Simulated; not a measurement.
# Au2O6C2H4, r2SCAN: a self-consistent calculation at fixed positions

Program: an electronic-structure code (development build), plane waves with its own PAW datasets. The cell is a known structure type with other elements put in, at an estimated volume. It was generated, and needn't be a real material.

## Input

Lengths are in Å, energies in eV and positions fractional. Keys for the starting density, mixing and convergence are left out.

```yaml
crystal:
  lattice:
    - [3.388049, 0.0, 0.0]
    - [0.0, 6.176892, 0.0]
    - [-1.541857, 0.0, 7.377219]
  atoms:
    - { symbol: Au, position: [0.5, 0.5, 0.5] }
    - { symbol: Au, position: [0.5, 0.0, 0.5] }
    - { symbol: O, position: [0.106, 0.75, 0.4409] }
    - { symbol: O, position: [0.894, 0.25, 0.5591] }
    - { symbol: O, position: [0.4246, 0.4397, 0.2293] }
    - { symbol: O, position: [0.5754, 0.9397, 0.7707] }
    - { symbol: O, position: [0.5754, 0.5603, 0.7707] }
    - { symbol: O, position: [0.4246, 0.0603, 0.2293] }
    - { symbol: C, position: [0.4161, 0.25, 0.1517] }
    - { symbol: C, position: [0.5839, 0.75, 0.8483] }
    - { symbol: H, position: [0.399762, 0.25, 0.002705] }
    - { symbol: H, position: [0.600238, 0.75, 0.997295] }
    - { symbol: H, position: [0.048, 0.75, 0.317] }
    - { symbol: H, position: [0.952, 0.25, 0.683] }
kpoints:
  mp_grid: { grid: [5, 3, 3], shift: [0.5, 0.0, 0.5] }
magnetization:
  spin_polarized: false
scf:
  occupations: { method: fermi_dirac }
  lower_state_search: "off"
hamiltonian:
  pseudopotentials: { kind: paw }
  xc: r2scan
basis:
  ecutwfc: 500
```

## Result

- Free energy: -30295.9641 eV per cell, -2163.9974 eV per atom (its zero depends on the PAW datasets)
- Energy extrapolated to zero smearing: -30295.8522 eV per cell
- Valence electrons: 86
- k-points at the start of the run: 16
- Spin: not polarised

Electrons near each atom are the smooth valence density's integral over a sphere (radii in Å: Au 1.40, O 0.95, C 1.06, H 0.66). The spheres may overlap, only waves up to 11 Å⁻¹ are summed, and the values aren't ionic charges.

| Atom | Electrons |
|---|---|
| Au 1 | 18.21 |
| Au 2 | 18.21 |
| O 3 | 5.96 |
| O 4 | 5.96 |
| O 5 | 5.92 |
| O 6 | 5.92 |
| O 7 | 5.92 |
| O 8 | 5.92 |
| C 9 | 5.15 |
| C 10 | 5.15 |
| H 11 | 0.84 |
| H 12 | 0.84 |
| H 13 | 1.21 |
| H 14 | 1.21 |

Long-wave Fourier components of the smooth valence density, as its integral over the cell times exp(-iG·r), in electrons:

| h k l | d, Å | Re | Im |
|---|---|---|---|
| 0 0 1 | 7.377 | -37.2 | 0.00 |
| 0 1 1 | 4.736 | -7.49 | 0.00 |
| 0 1 -1 | 4.736 | 7.49 | 0.00 |
| 0 0 2 | 3.689 | 14.7 | 0.00 |
| 1 0 0 | 3.316 | -38.5 | 0.00 |
| 1 0 -1 | 3.287 | 24.8 | 0.00 |
| 0 1 2 | 3.167 | -13.1 | 0.00 |
| 0 1 -2 | 3.167 | 13.1 | 0.00 |
| 0 2 0 | 3.088 | 21.6 | 0.00 |
| 1 1 0 | 2.922 | -0.20 | 0.00 |
| 1 -1 0 | 2.922 | 0.20 | 0.00 |
| 1 1 -1 | 2.901 | -19.1 | 0.00 |
| 1 -1 -1 | 2.901 | 19.1 | 0.00 |
| 0 2 1 | 2.849 | -15.6 | 0.00 |

This state isn't known to be the ground state.
